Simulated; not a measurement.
# O6Ba2MoMn, r2SCAN: a self-consistent calculation at fixed positions

Program: an electronic-structure code (development build), plane waves with its own PAW datasets. The cell is strained, with displaced atoms. It was generated, and needn't be a real material.

## Input

Lengths are in Å, energies in eV and positions fractional. Keys for the starting density, mixing and convergence are left out.

```yaml
crystal:
  lattice:
    - [0.026575, 4.117478, 4.053112]
    - [4.088263, 0.014525, 4.065163]
    - [4.100005, 4.141271, 0.002783]
  atoms:
    - { symbol: O, position: [0.734416, 0.279101, 0.254453] }
    - { symbol: O, position: [0.261935, 0.731123, 0.267583] }
    - { symbol: O, position: [0.2736, 0.720737, 0.745544] }
    - { symbol: O, position: [0.753967, 0.258245, 0.732414] }
    - { symbol: O, position: [0.250204, 0.272328, 0.735791] }
    - { symbol: O, position: [0.742939, 0.73807, 0.246411] }
    - { symbol: Ba, position: [0.248469, 0.244272, 0.255128] }
    - { symbol: Ba, position: [0.758836, 0.73791, 0.751427] }
    - { symbol: Mo, position: [0.513202, 0.4848, 0.506494] }
    - { symbol: Mn, position: [0.997272, 0.989285, 0.016344] }
kpoints:
  mp_grid: { grid: [4, 4, 4], shift: [0.5, 0.5, 0.0] }
magnetization:
  spin_polarized: false
scf:
  occupations: { method: fermi_dirac, width: 0.1244 }
  lower_state_search: "off"
hamiltonian:
  pseudopotentials: { kind: paw }
  xc: r2scan
basis:
  ecutwfc: 500
```

## Result

- Free energy: -24220.5561 eV per cell, -2422.0556 eV per atom (its zero depends on the PAW datasets)
- Energy extrapolated to zero smearing: -24220.4229 eV per cell
- Valence electrons: 85
- k-points at the start of the run: 32
- Spin: not polarised

Electrons near each atom are the smooth valence density's integral over a sphere (radii in Å: O 0.95, Ba 1.40, Mo 1.40, Mn 1.40). The spheres may overlap, only waves up to 11 Å⁻¹ are summed, and the values aren't ionic charges.

| Atom | Electrons |
|---|---|
| O 1 | 5.75 |
| O 2 | 5.70 |
| O 3 | 5.71 |
| O 4 | 5.72 |
| O 5 | 5.72 |
| O 6 | 5.72 |
| Ba 7 | 7.38 |
| Ba 8 | 7.38 |
| Mo 9 | 13.58 |
| Mn 10 | 14.34 |

Long-wave Fourier components of the smooth valence density, as its integral over the cell times exp(-iG·r), in electrons:

| h k l | d, Å | Re | Im |
|---|---|---|---|
| 1 1 1 | 4.736 | -0.43 | 0.04 |
| 0 0 1 | 4.731 | 0.07 | -0.90 |
| 0 1 0 | 4.713 | -2.16 | -0.08 |
| 1 0 0 | 4.695 | 0.73 | 1.05 |
| 1 0 1 | 4.122 | 21.2 | -0.69 |
| 0 1 1 | 4.081 | 21.5 | 0.30 |
| 1 1 0 | 4.058 | 21.3 | 0.47 |
| 1 1 2 | 2.914 | 15.0 | -0.53 |
| 0 1 -1 | 2.895 | 14.8 | 3.69 |
| 2 1 1 | 2.888 | 14.8 | -1.31 |
| 1 -1 0 | 2.886 | 15.1 | -0.86 |
| 1 2 1 | 2.883 | 15.2 | 1.67 |
| 1 0 -1 | 2.872 | 14.7 | 0.98 |
| 1 0 2 | 2.487 | 5.05 | -0.85 |

This state isn't known to be the ground state.
